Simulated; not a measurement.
# NiF2N2H4, BLYP +U: a self-consistent calculation at fixed positions

Program: an electronic-structure code (development build), plane waves with its own PAW datasets. The cell is a known structure type with other elements put in, at an estimated volume. It was generated, and needn't be a real material.

## Input

Lengths are in Å, energies in eV and positions fractional. Keys for the starting density, mixing and convergence are left out.

```yaml
crystal:
  lattice:
    - [0.0, 3.10346893, 0.0]
    - [5.1074848, -1.55173447, 0.0]
    - [1.30411953, 0.0, -4.63553353]
  atoms:
    - { symbol: Ni, position: [0.0, 0.0, 0.0], spin: 2.0 }
    - { symbol: F, position: [0.8812, 0.7624, 0.7537], spin: 0.0 }
    - { symbol: F, position: [0.1188, 0.2376, 0.2463], spin: 0.0 }
    - { symbol: "N", position: [0.6067, 0.2134, 0.7706], spin: 0.0 }
    - { symbol: "N", position: [0.3933, 0.7866, 0.2294], spin: 0.0 }
    - { symbol: H, position: [0.61, 0.22, 0.566], spin: 0.0 }
    - { symbol: H, position: [0.39, 0.78, 0.434], spin: 0.0 }
    - { symbol: H, position: [0.701, 0.402, 0.7762], spin: 0.0 }
    - { symbol: H, position: [0.299, 0.598, 0.2238], spin: 0.0 }
kpoints:
  mp_grid: { grid: [6, 4, 4], shift: [0.0, 0.0, 0.0] }
magnetization:
  spin_polarized: true
scf:
  occupations: { method: fermi_dirac }
  lower_state_search: "off"
hamiltonian:
  pseudopotentials: { kind: paw }
  xc: blyp
  hubbard:
    projectors: all-electron-ortho-atomic
    sites: [{ species: Ni, l: d, u_eff: 6.58 }]
basis:
  ecutwfc: 420
```

## Result

- Free energy: -8300.9234 eV per cell, -922.3248 eV per atom (its zero depends on the PAW datasets)
- Energy extrapolated to zero smearing: -8300.9099 eV per cell
- Valence electrons: 46
- k-points at the start of the run: 52
- Spin: collinear
- Total spin moment of the cell: about 0.0 μB

Electrons near each atom are the smooth valence density's integral over a sphere (radii in Å: Ni 1.38, F 0.96, N 1.02, H 0.66). The spheres may overlap, only waves up to 11 Å⁻¹ are summed, and the values aren't ionic charges. The spin moments are the program's own, from other spheres that don't overlap.

| Atom | Electrons | Spin moment, μB |
|---|---|---|
| Ni 1 | 18.06 | 1.01 |
| F 2 | 6.66 | -0.10 |
| F 3 | 6.66 | -0.10 |
| N 4 | 5.27 | -0.10 |
| N 5 | 5.27 | -0.10 |
| H 6 | 1.03 | 0.00 |
| H 7 | 1.03 | 0.00 |
| H 8 | 1.05 | 0.00 |
| H 9 | 1.05 | 0.00 |

Eigenvalues of the Hubbard occupation matrices (spin up; spin down):

- Ni 1 3d: 0.81 0.83 0.99 1.00 1.00; 0.23 0.35 1.00 1.00 1.00

Long-wave Fourier components of the smooth valence density, as its integral over the cell times exp(-iG·r), in electrons:

| h k l | d, Å | Re | Im |
|---|---|---|---|
| 0 1 0 | 4.917 | 17.9 | 0.00 |
| 0 0 1 | 4.636 | 15.9 | 0.00 |
| 0 1 1 | 3.949 | 11.5 | 0.00 |
| 0 1 -1 | 2.993 | 16.4 | 0.00 |
| 1 0 0 | 2.960 | 14.8 | 0.00 |
| 1 -1 0 | 2.960 | 14.8 | 0.00 |
| 1 0 1 | 2.592 | 0.91 | 0.00 |
| 1 -1 -1 | 2.592 | 0.91 | 0.00 |
| 0 2 1 | 2.466 | 12.4 | 0.00 |
| 0 2 0 | 2.458 | -3.13 | 0.00 |
| 1 0 -1 | 2.407 | 23.0 | 0.00 |
| 1 -1 1 | 2.407 | 23.0 | 0.00 |
| 0 1 2 | 2.357 | 11.1 | 0.00 |
| 0 0 2 | 2.318 | -2.89 | 0.00 |

This state isn't known to be the ground state.
